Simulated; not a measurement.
# FeSnCu2Se4, LDA +U with spin-orbit coupling: a self-consistent calculation at fixed positions

Program: an electronic-structure code (development build), plane waves with its own PAW datasets. The cell is a known structure type with other elements put in, at an estimated volume. It was generated, and needn't be a real material.

## Input

Lengths are in Å, energies in eV and positions fractional. Keys for the starting density, mixing and convergence are left out.

```yaml
crystal:
  lattice:
    - [0.0, 5.667897, 0.0]
    - [5.667897, 0.0, 0.0]
    - [2.833949, 2.833949, -5.566685]
  atoms:
    - { symbol: Fe, position: [0.0, 0.0, 0.0], spin: 4, spin_axis: [1.0, 0.0, 0.0] }
    - { symbol: Sn, position: [0.5, 0.5, 0.0] }
    - { symbol: Cu, position: [0.25, 0.75, 0.5], spin: 1, spin_axis: [-0.5, 0.86602, 0.0] }
    - { symbol: Cu, position: [0.75, 0.25, 0.5], spin: 1, spin_axis: [-0.49999, -0.86603, 0.0] }
    - { symbol: Se, position: [0.377, 0.377, 0.736] }
    - { symbol: Se, position: [0.623, 0.113, 0.264] }
    - { symbol: Se, position: [0.887, 0.887, 0.736] }
    - { symbol: Se, position: [0.113, 0.623, 0.264] }
kpoints:
  mp_grid: { grid: [4, 4, 3], shift: [0.5, 0.5, 0.5] }
magnetization:
  noncollinear: true
  spin_orbit: true
scf:
  occupations: { method: gaussian, width: 0.0102 }
hamiltonian:
  pseudopotentials: { kind: paw_fr }
  xc: lda
  hubbard:
    projectors: all-electron-ortho-atomic
    sites:
      - { species: Cu, l: d, u_eff: 3.07 }
      - { species: Fe, l: d, u_eff: 6.11 }
basis:
  ecutwfc: 420
```

## Result

- Free energy: -44946.2446 eV per cell, -5618.2806 eV per atom (its zero depends on the PAW datasets)
- Energy extrapolated to zero smearing: -44946.2446 eV per cell
- Valence electrons: 132
- k-points at the start of the run: 48
- Spin: spinor wavefunctions
- Total spin moment of the cell: about (4.0, 0.0, 0.0) μB

Electrons near each atom are the smooth valence density's integral over a sphere (radii in Å: Fe 1.40, Sn 1.40, Cu 1.40, Se 1.40). The spheres may overlap, only waves up to 11 Å⁻¹ are summed, and the values aren't ionic charges. The spin moments are the program's own, under a smooth weight round each atom that overlaps its neighbours', so an atom can show some of a neighbour's spin and they needn't add up to the total.

| Atom | Electrons | Spin moment (x, y, z), μB |
|---|---|---|
| Fe 1 | 15.25 | 3.37, 0.00, 0.00 |
| Sn 2 | 12.38 | 0.01, 0.00, 0.00 |
| Cu 3 | 18.67 | 0.03, 0.00, 0.00 |
| Cu 4 | 18.67 | 0.03, 0.00, 0.00 |
| Se 5 | 15.16 | 0.04, 0.00, 0.00 |
| Se 6 | 15.16 | 0.04, 0.00, 0.00 |
| Se 7 | 15.16 | 0.04, 0.00, 0.00 |
| Se 8 | 15.16 | 0.04, 0.00, 0.00 |

Eigenvalues of the Hubbard occupation matrices (spin and orbital together):

- Fe 1 3d: 0.04 0.10 0.10 0.12 0.98 0.99 0.99 0.99 0.99 1.00
- Cu 3 3d: 0.98 0.98 0.98 0.98 0.99 0.99 0.99 0.99 0.99 0.99
- Cu 4 3d: 0.98 0.98 0.98 0.98 0.99 0.99 0.99 0.99 0.99 0.99

Long-wave Fourier components of the smooth valence density, as its integral over the cell times exp(-iG·r), in electrons:

| h k l | d, Å | Re | Im |
|---|---|---|---|
| 0 0 1 | 5.567 | -14.1 | 0.00 |
| 0 1 1 | 5.051 | 3.92 | 0.00 |
| 1 0 1 | 5.051 | 3.92 | 0.00 |
| 0 1 0 | 5.051 | 3.92 | 0.00 |
| 1 0 0 | 5.051 | 3.92 | 0.00 |
| 1 -1 0 | 4.008 | -9.71 | 0.00 |
| 1 1 1 | 4.008 | -9.71 | 0.00 |
| 1 1 2 | 3.252 | 50.6 | -45.6 |
| 1 -1 1 | 3.252 | 50.6 | 45.6 |
| 1 -1 -1 | 3.252 | 50.6 | -45.6 |
| 1 1 0 | 3.252 | 50.6 | 45.6 |
| 0 1 2 | 3.105 | 2.11 | 0.00 |
| 1 0 2 | 3.105 | 2.11 | 0.00 |
| 0 1 -1 | 3.105 | 2.11 | 0.00 |

This state isn't known to be the ground state.
